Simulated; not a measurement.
# LaBAl2Ru2, a composed functional: a self-consistent calculation at fixed positions

Program: an electronic-structure code (development build), plane waves with its own PAW datasets. The cell is strained, with displaced atoms. It was generated, and needn't be a real material.

## Input

Lengths are in Å, energies in eV and positions fractional. Keys for the starting density, mixing and convergence are left out.

```yaml
crystal:
  lattice:
    - [4.055616, -0.033304, -0.019662]
    - [-0.033304, 3.949571, 0.063999]
    - [-0.026436, 0.086051, 5.513557]
  atoms:
    - { symbol: La, position: [0.997722, 0.011057, 0.490655] }
    - { symbol: B, position: [0.006274, 0.007146, 0.01131] }
    - { symbol: Al, position: [0.494478, 0.492026, 0.261101] }
    - { symbol: Al, position: [0.471394, 0.497223, 0.733747] }
    - { symbol: Ru, position: [0.001828, 0.503069, 0.989995] }
    - { symbol: Ru, position: [0.499376, 0.003044, 0.996115] }
kpoints:
  mp_grid: { grid: [3, 3, 2], shift: [0, 0, 0] }
magnetization:
  spin_polarized: false
scf:
  occupations: { method: fermi_dirac }
hamiltonian:
  pseudopotentials: { kind: paw }
  xc: { preset: r2scan0, exx: 0.189 }
basis:
  ecutwfc: 500
```

## Result

The hybrid ran on the mesh above. Its free energy and density were then corrected to a 5×5×3 mesh, by adding the change that an r2SCAN run showed between the two meshes.

- Free energy: -19284.2664 eV per cell, -3214.0444 eV per atom (its zero depends on the PAW datasets)
- Valence electrons: 52
- k-points at the start of the run: 10
- Spin: not polarised

Electrons near each atom are the smooth valence density's integral over a sphere (radii in Å: La 1.40, B 1.15, Al 1.40, Ru 1.40). The spheres may overlap, only waves up to 11 Å⁻¹ are summed, and the values aren't ionic charges.

| Atom | Electrons |
|---|---|
| La 1 | 8.32 |
| B 2 | 3.56 |
| Al 3 | 2.67 |
| Al 4 | 2.74 |
| Ru 5 | 15.90 |
| Ru 6 | 15.86 |

Long-wave Fourier components of the smooth valence density, as its integral over the cell times exp(-iG·r), in electrons:

| h k l | d, Å | Re | Im |
|---|---|---|---|
| 0 0 1 | 5.511 | 21.6 | 0.57 |
| 1 0 0 | 4.055 | 5.50 | -0.47 |
| 0 1 0 | 3.948 | 5.39 | -0.60 |
| 1 0 -1 | 3.281 | -3.06 | -0.32 |
| 0 1 1 | 3.259 | -2.93 | -0.54 |
| 1 0 1 | 3.252 | -2.79 | -0.23 |
| 0 1 -1 | 3.162 | -2.68 | 1.00 |
| 1 -1 0 | 2.852 | -12.8 | 0.10 |
| 1 1 0 | 2.806 | -12.7 | 0.27 |
| 0 0 2 | 2.756 | 21.5 | 1.75 |
| 1 -1 -1 | 2.564 | -18.3 | 0.46 |
| 1 1 1 | 2.517 | -17.9 | -0.50 |
| 1 -1 1 | 2.503 | -17.7 | -1.38 |
| 1 1 -1 | 2.484 | -17.4 | 1.31 |

This state isn't known to be the ground state.
